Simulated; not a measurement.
# CeP, PBE: a self-consistent calculation at fixed positions

Program: an electronic-structure code (development build), plane waves with its own PAW datasets. The cell matches entry 9008613 of the Crystallography Open Database, at 1.017 times its volume per atom.

## Input

Lengths are in Å, energies in eV and positions fractional. Keys for the starting density, mixing and convergence are left out.

```yaml
crystal:
  lattice:
    - [0.0, 2.964903, 2.964903]
    - [2.964903, 0.0, 2.964903]
    - [2.964903, 2.964903, 0.0]
  atoms:
    - { symbol: Ce, position: [0.0, 0.0, 0.0] }
    - { symbol: P, position: [0.5, 0.5, 0.5] }
kpoints:
  mp_grid: { grid: [5, 5, 5], shift: [0.0, 0.0, 0.0] }
magnetization:
  spin_polarized: false
scf:
  occupations: { method: fermi_dirac }
  lower_state_search: "off"
hamiltonian:
  pseudopotentials: { kind: paw }
  xc: pbe
basis:
  ecutwfc: 420
```

## Result

- Free energy: -7334.3365 eV per cell, -3667.1683 eV per atom (its zero depends on the PAW datasets)
- Energy extrapolated to zero smearing: -7334.2323 eV per cell
- Valence electrons: 17
- k-points at the start of the run: 10
- Spin: not polarised

Electrons near each atom are the smooth valence density's integral over a sphere (radii in Å: Ce 1.40, P 1.39). The spheres may overlap, only waves up to 11 Å⁻¹ are summed, and the values aren't ionic charges.

| Atom | Electrons |
|---|---|
| Ce 1 | 9.26 |
| P 2 | 4.54 |

Long-wave Fourier components of the smooth valence density, as its integral over the cell times exp(-iG·r), in electrons:

| h k l | d, Å | Re | Im |
|---|---|---|---|
| 0 0 1 | 3.424 | 3.18 | 0.00 |
| 0 1 0 | 3.424 | 3.18 | 0.00 |
| 1 0 0 | 3.424 | 3.18 | 0.00 |
| 1 1 1 | 3.424 | 3.18 | 0.00 |
| 0 1 1 | 2.965 | 6.21 | 0.00 |
| 1 0 1 | 2.965 | 6.21 | 0.00 |
| 1 1 0 | 2.965 | 6.21 | 0.00 |
| 0 1 -1 | 2.096 | 2.27 | 0.00 |
| 1 0 -1 | 2.096 | 2.27 | 0.00 |
| 1 1 2 | 2.096 | 2.27 | 0.00 |
| 1 -1 0 | 2.096 | 2.27 | 0.00 |
| 1 2 1 | 2.096 | 2.27 | 0.00 |
| 2 1 1 | 2.096 | 2.27 | 0.00 |
| 1 1 -1 | 1.788 | 0.81 | 0.00 |

This state isn't known to be the ground state.
